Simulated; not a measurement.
# Pt4Sn4, PBE: a self-consistent calculation at fixed positions

Program: an electronic-structure code (development build), plane waves with its own PAW datasets. The cell is disordered. It was generated, and needn't be a real material.

## Input

Lengths are in Å, energies in eV and positions fractional. Keys for the starting density, mixing and convergence are left out.

```yaml
crystal:
  lattice:
    - [5.873958, 0.352467, -0.106904]
    - [-0.198232, 5.6731, 0.172765]
    - [-0.072498, 0.193883, 4.801326]
  atoms:
    - { symbol: Pt, position: [0.70361, 0.69719, 0.850797] }
    - { symbol: Pt, position: [0.315352, 0.914665, 0.987501] }
    - { symbol: Pt, position: [0.119211, 0.608165, 0.654615] }
    - { symbol: Pt, position: [0.325774, 0.461362, 0.196411] }
    - { symbol: Sn, position: [0.795827, 0.417296, 0.329864] }
    - { symbol: Sn, position: [0.894487, 0.124108, 0.923085] }
    - { symbol: Sn, position: [0.134897, 0.071984, 0.453454] }
    - { symbol: Sn, position: [0.481758, 0.300685, 0.716474] }
kpoints:
  mp_grid: { grid: [3, 3, 4], shift: [0.5, 0.5, 0.0] }
magnetization:
  spin_polarized: false
scf:
  occupations: { method: fermi_dirac }
  lower_state_search: "off"
hamiltonian:
  pseudopotentials: { kind: paw }
  xc: pbe
basis:
  ecutwfc: 420
```

## Result

- Free energy: -74187.5870 eV per cell, -9273.4484 eV per atom (its zero depends on the PAW datasets)
- Energy extrapolated to zero smearing: -74187.5321 eV per cell
- Valence electrons: 128
- k-points at the start of the run: 19
- Spin: not polarised

Electrons near each atom are the smooth valence density's integral over a sphere (radii in Å: Pt 1.40, Sn 1.40). The spheres may overlap, only waves up to 11 Å⁻¹ are summed, and the values aren't ionic charges.

| Atom | Electrons |
|---|---|
| Pt 1 | 16.99 |
| Pt 2 | 17.08 |
| Pt 3 | 17.06 |
| Pt 4 | 17.05 |
| Sn 5 | 12.44 |
| Sn 6 | 12.47 |
| Sn 7 | 12.51 |
| Sn 8 | 12.59 |

Long-wave Fourier components of the smooth valence density, as its integral over the cell times exp(-iG·r), in electrons:

| h k l | d, Å | Re | Im |
|---|---|---|---|
| 1 0 0 | 5.881 | 2.29 | -15.5 |
| 0 1 0 | 5.663 | -13.8 | -1.54 |
| 0 0 1 | 4.791 | 11.5 | 14.2 |
| 1 1 0 | 4.135 | 8.99 | -5.62 |
| 1 -1 0 | 4.026 | 5.47 | -7.31 |
| 0 1 1 | 3.795 | -0.78 | 16.6 |
| 1 0 -1 | 3.775 | -5.02 | 4.67 |
| 1 0 1 | 3.656 | -21.2 | 4.57 |
| 0 1 -1 | 3.534 | 24.8 | 4.15 |
| 1 -1 -1 | 3.200 | -3.79 | 11.4 |
| 1 1 1 | 3.177 | -8.23 | -16.7 |
| 1 1 -1 | 3.085 | 11.3 | -0.77 |
| 1 -1 1 | 2.976 | 7.57 | 9.01 |
| 2 0 0 | 2.940 | -19.5 | 5.95 |

This state isn't known to be the ground state.
